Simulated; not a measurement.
# In4Sb4, a composed functional: a self-consistent calculation at fixed positions

Program: an electronic-structure code (development build), plane waves with its own PAW datasets. The cell is strained, with displaced atoms. It was generated, and needn't be a real material.

## Input

Lengths are in Å, energies in eV and positions fractional. Keys for the starting density, mixing and convergence are left out.

```yaml
crystal:
  lattice:
    - [-6.474655, -0.00294, -0.002499]
    - [0.002499, 0.004703, 6.475973]
    - [3.241516, 6.475495, 3.24394]
  atoms:
    - { symbol: In, position: [0.988142, 0.010761, 0.978261] }
    - { symbol: In, position: [0.495462, 0.504026, 0.997791] }
    - { symbol: In, position: [0.752056, 0.757845, 0.498458] }
    - { symbol: In, position: [0.273524, 0.23985, 0.520194] }
    - { symbol: Sb, position: [0.857664, 0.114279, 0.248937] }
    - { symbol: Sb, position: [0.391347, 0.620583, 0.255501] }
    - { symbol: Sb, position: [0.626701, 0.861409, 0.744774] }
    - { symbol: Sb, position: [0.1292, 0.374344, 0.755045] }
kpoints:
  mp_grid: { grid: [3, 3, 3], shift: [0.5, 0.5, 0.0] }
magnetization:
  spin_polarized: false
scf:
  occupations: { method: fermi_dirac }
  lower_state_search: "off"
hamiltonian:
  pseudopotentials: { kind: paw }
  xc: { exchange: b88, correlation: pbe }
basis:
  ecutwfc: 420
```

## Result

- Free energy: -48490.1352 eV per cell, -6061.2669 eV per atom (its zero depends on the PAW datasets)
- Energy extrapolated to zero smearing: -48490.1304 eV per cell
- Valence electrons: 112
- k-points at the start of the run: 14
- Spin: not polarised

Electrons near each atom are the smooth valence density's integral over a sphere (radii in Å: In 1.40, Sb 1.40). The spheres may overlap, only waves up to 11 Å⁻¹ are summed, and the values aren't ionic charges.

| Atom | Electrons |
|---|---|
| In 1 | 11.49 |
| In 2 | 11.56 |
| In 3 | 11.61 |
| In 4 | 11.48 |
| Sb 5 | 13.19 |
| Sb 6 | 13.19 |
| Sb 7 | 13.26 |
| Sb 8 | 13.23 |

Long-wave Fourier components of the smooth valence density, as its integral over the cell times exp(-iG·r), in electrons:

| h k l | d, Å | Re | Im |
|---|---|---|---|
| 0 0 1 | 6.472 | -0.40 | 2.93 |
| 0 1 1 | 5.795 | -0.27 | -1.21 |
| 1 0 -1 | 5.793 | -1.12 | -2.84 |
| 1 0 0 | 5.788 | -3.52 | 2.37 |
| 0 1 0 | 5.788 | 0.78 | 0.61 |
| 1 -1 -1 | 4.580 | -0.01 | 0.25 |
| 1 1 0 | 4.577 | -0.12 | 2.11 |
| 1 -1 -2 | 3.742 | 33.9 | -42.1 |
| 1 1 1 | 3.737 | 36.7 | -42.4 |
| 1 1 -1 | 3.736 | 33.7 | 40.2 |
| 1 -1 0 | 3.736 | 37.6 | 41.8 |
| 0 1 2 | 3.593 | -0.84 | -0.44 |
| 1 0 -2 | 3.592 | 1.14 | -3.36 |
| 1 0 1 | 3.589 | 4.51 | 2.31 |

This state isn't known to be the ground state.
